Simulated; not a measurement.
# Se8Ta2B2, a composed functional: a self-consistent calculation at fixed positions

Program: an electronic-structure code (development build), plane waves with its own PAW datasets. The cell is a known structure type with other elements put in, at an estimated volume. It was generated, and needn't be a real material.

## Input

Lengths are in Å, energies in eV and positions fractional. Keys for the starting density, mixing and convergence are left out.

```yaml
crystal:
  lattice:
    - [-4.107056, 4.107056, 3.626479]
    - [4.107056, -4.107056, 3.626479]
    - [4.107056, 4.107056, -3.626479]
  atoms:
    - { symbol: Se, position: [0.49, 0.32, 0.17] }
    - { symbol: Se, position: [0.07, 0.4, 0.33] }
    - { symbol: Se, position: [0.15, 0.32, 0.83] }
    - { symbol: Se, position: [0.07, 0.74, 0.67] }
    - { symbol: Se, position: [0.26, 0.93, 0.33] }
    - { symbol: Se, position: [0.68, 0.51, 0.83] }
    - { symbol: Se, position: [0.6, 0.93, 0.67] }
    - { symbol: Se, position: [0.68, 0.85, 0.17] }
    - { symbol: Ta, position: [0.0, 0.0, 0.0] }
    - { symbol: Ta, position: [0.75, 0.25, 0.5] }
    - { symbol: B, position: [0.5, 0.5, 0.0] }
    - { symbol: B, position: [0.25, 0.75, 0.5] }
kpoints:
  mp_grid: { grid: [4, 4, 3], shift: [0.0, 0.0, 0.5] }
magnetization:
  spin_polarized: false
scf:
  occupations: { method: fermi_dirac }
  lower_state_search: "off"
hamiltonian:
  pseudopotentials: { kind: paw }
  xc: { exchange: r2scan, correlation: pbe }
basis:
  ecutwfc: 500
```

## Result

- Free energy: -64021.7921 eV per cell, -5335.1493 eV per atom (its zero depends on the PAW datasets)
- Energy extrapolated to zero smearing: -64021.7859 eV per cell
- Valence electrons: 160
- k-points at the start of the run: 17
- Spin: not polarised

Electrons near each atom are the smooth valence density's integral over a sphere (radii in Å: Se 1.40, Ta 1.40, B 1.15). The spheres may overlap, only waves up to 11 Å⁻¹ are summed, and the values aren't ionic charges.

| Atom | Electrons |
|---|---|
| Se 1 | 15.34 |
| Se 2 | 15.34 |
| Se 3 | 15.34 |
| Se 4 | 15.34 |
| Se 5 | 15.34 |
| Se 6 | 15.34 |
| Se 7 | 15.34 |
| Se 8 | 15.34 |
| Ta 9 | 10.86 |
| Ta 10 | 10.86 |
| B 11 | 3.55 |
| B 12 | 3.55 |

Long-wave Fourier components of the smooth valence density, as its integral over the cell times exp(-iG·r), in electrons:

| h k l | d, Å | Re | Im |
|---|---|---|---|
| 0 1 0 | 5.437 | 3.31 | -3.31 |
| 0 1 -1 | 5.437 | 3.31 | 3.31 |
| 1 0 0 | 5.437 | 3.31 | 3.31 |
| 1 0 -1 | 5.437 | 3.31 | -3.31 |
| 1 -1 1 | 4.107 | 44.4 | 0.00 |
| 1 -1 -1 | 4.107 | 44.4 | 0.00 |
| 0 1 1 | 3.277 | -15.0 | -15.0 |
| 0 1 -2 | 3.277 | -15.0 | 15.0 |
| 1 0 1 | 3.277 | -15.0 | 15.0 |
| 1 0 -2 | 3.277 | -15.0 | -15.0 |
| 1 -2 0 | 3.277 | -15.0 | 15.0 |
| 1 -2 1 | 3.277 | -15.0 | -15.0 |
| 2 -1 0 | 3.277 | -15.0 | 15.0 |
| 2 -1 -1 | 3.277 | -15.0 | -15.0 |

This state isn't known to be the ground state.
